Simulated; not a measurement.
# Cs2KF6V, PBE: a self-consistent calculation at fixed positions

Program: an electronic-structure code (development build), plane waves with its own PAW datasets. The cell is a known structure type with other elements put in, then strained and with its atoms displaced. It was generated, and needn't be a real material.

## Input

Lengths are in Å, energies in eV and positions fractional. Keys for the starting density, mixing and convergence are left out.

```yaml
crystal:
  lattice:
    - [-0.115994, 4.474524, 4.333964]
    - [4.282916, -0.021041, 4.239011]
    - [4.245249, 4.341904, 0.016626]
  atoms:
    - { symbol: Cs, position: [0.243643, 0.245698, 0.246577] }
    - { symbol: Cs, position: [0.750948, 0.763291, 0.737659] }
    - { symbol: K, position: [0.502005, 0.507942, 0.498624] }
    - { symbol: F, position: [0.793716, 0.219191, 0.217575] }
    - { symbol: F, position: [0.211919, 0.777639, 0.224807] }
    - { symbol: F, position: [0.214184, 0.785606, 0.782829] }
    - { symbol: F, position: [0.781074, 0.215291, 0.783764] }
    - { symbol: F, position: [0.225546, 0.213419, 0.77711] }
    - { symbol: F, position: [0.780602, 0.783181, 0.203757] }
    - { symbol: V, position: [0.00466, 0.995485, 0.001199] }
kpoints:
  mp_grid: { grid: [4, 4, 4], shift: [0.5, 0.0, 0.0] }
magnetization:
  spin_polarized: false
scf:
  occupations: { method: fermi_dirac }
  lower_state_search: "off"
hamiltonian:
  pseudopotentials: { kind: paw }
  xc: pbe
basis:
  ecutwfc: 420
```

## Result

- Free energy: -20652.5863 eV per cell, -2065.2586 eV per atom (its zero depends on the PAW datasets)
- Energy extrapolated to zero smearing: -20652.4005 eV per cell
- Valence electrons: 82
- k-points at the start of the run: 32
- Spin: not polarised

Electrons near each atom are the smooth valence density's integral over a sphere (radii in Å: Cs 1.40, K 1.40, F 0.96, V 1.40). The spheres may overlap, only waves up to 11 Å⁻¹ are summed, and the values aren't ionic charges.

| Atom | Electrons |
|---|---|
| Cs 1 | 6.73 |
| Cs 2 | 6.73 |
| K 3 | 7.99 |
| F 4 | 6.75 |
| F 5 | 6.75 |
| F 6 | 6.76 |
| F 7 | 6.73 |
| F 8 | 6.75 |
| F 9 | 6.76 |
| V 10 | 13.57 |

Long-wave Fourier components of the smooth valence density, as its integral over the cell times exp(-iG·r), in electrons:

| h k l | d, Å | Re | Im |
|---|---|---|---|
| 1 0 0 | 5.141 | 12.2 | -0.26 |
| 0 1 0 | 4.993 | 12.3 | 0.65 |
| 1 1 1 | 4.962 | 9.89 | 0.33 |
| 0 0 1 | 4.939 | 11.3 | -0.04 |
| 1 0 1 | 4.416 | 20.0 | -0.85 |
| 0 1 1 | 4.320 | 20.0 | 0.74 |
| 1 1 0 | 4.277 | 19.9 | -0.15 |
| 1 -1 0 | 3.143 | 11.1 | -0.23 |
| 2 1 1 | 3.111 | 10.4 | -1.80 |
| 1 0 -1 | 3.066 | 10.7 | 1.11 |
| 1 1 2 | 3.035 | 9.94 | 1.95 |
| 0 1 -1 | 3.034 | 10.3 | -0.64 |
| 1 2 1 | 3.013 | 9.88 | 0.08 |
| 2 0 1 | 2.699 | 1.15 | -0.68 |

This state isn't known to be the ground state.
